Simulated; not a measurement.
# NaRuO3, HSE06: a self-consistent calculation at fixed positions

Program: an electronic-structure code (development build), plane waves with its own PAW datasets. The cell is a known structure type with other elements put in, at an estimated volume. It was generated, and needn't be a real material.

## Input

Lengths are in Å, energies in eV and positions fractional. Keys for the starting density, mixing and convergence are left out.

```yaml
crystal:
  lattice:
    - [3.854684, 0.0, 0.0]
    - [0.0, 3.854684, 0.0]
    - [0.0, 0.0, 3.854684]
  atoms:
    - { symbol: Na, position: [0.0, 0.0, 0.0], spin: 0.0 }
    - { symbol: Ru, position: [0.5, 0.5, 0.5], spin: 2.0 }
    - { symbol: O, position: [0.5, 0.5, 0.0], spin: 0.0 }
    - { symbol: O, position: [0.0, 0.5, 0.5], spin: 0.0 }
    - { symbol: O, position: [0.5, 0.0, 0.5], spin: 0.0 }
kpoints:
  mp_grid: { grid: [5, 5, 5], shift: [0, 0, 0] }
magnetization:
  spin_polarized: true
scf:
  occupations: { method: fermi_dirac }
hamiltonian:
  pseudopotentials: { kind: paw }
  xc: hse06
basis:
  ecutwfc: 420
```

## Result

- Free energy: -9066.3063 eV per cell, -1813.2613 eV per atom (its zero depends on the PAW datasets)
- Energy extrapolated to zero smearing: -9066.2862 eV per cell
- Valence electrons: 43
- k-points at the start of the run: 10
- Spin: collinear
- Total spin moment of the cell: about 2.8 μB

Electrons near each atom are the smooth valence density's integral over a sphere (radii in Å: Na 1.40, Ru 1.40, O 0.95). The spheres may overlap, only waves up to 11 Å⁻¹ are summed, and the values aren't ionic charges. The spin moments are the program's own, from other spheres that don't overlap.

| Atom | Electrons | Spin moment, μB |
|---|---|---|
| Na 1 | 8.22 | 0.00 |
| Ru 2 | 15.93 | 1.40 |
| O 3 | 5.75 | 0.30 |
| O 4 | 5.75 | 0.30 |
| O 5 | 5.75 | 0.30 |

Long-wave Fourier components of the smooth valence density, as its integral over the cell times exp(-iG·r), in electrons:

| h k l | d, Å | Re | Im |
|---|---|---|---|
| 0 0 1 | 3.855 | -9.00 | 0.00 |
| 0 1 0 | 3.855 | -9.00 | 0.00 |
| 1 0 0 | 3.855 | -9.00 | 0.00 |
| 0 1 1 | 2.726 | 10.7 | 0.00 |
| 0 1 -1 | 2.726 | 10.7 | 0.00 |
| 1 0 1 | 2.726 | 10.7 | 0.00 |
| 1 0 -1 | 2.726 | 10.7 | 0.00 |
| 1 1 0 | 2.726 | 10.7 | 0.00 |
| 1 -1 0 | 2.726 | 10.7 | 0.00 |
| 1 1 1 | 2.225 | 9.35 | 0.00 |
| 1 1 -1 | 2.225 | 9.35 | 0.00 |
| 1 -1 1 | 2.225 | 9.35 | 0.00 |
| 1 -1 -1 | 2.225 | 9.35 | 0.00 |
| 0 0 2 | 1.927 | 19.1 | 0.00 |

This state isn't known to be the ground state.
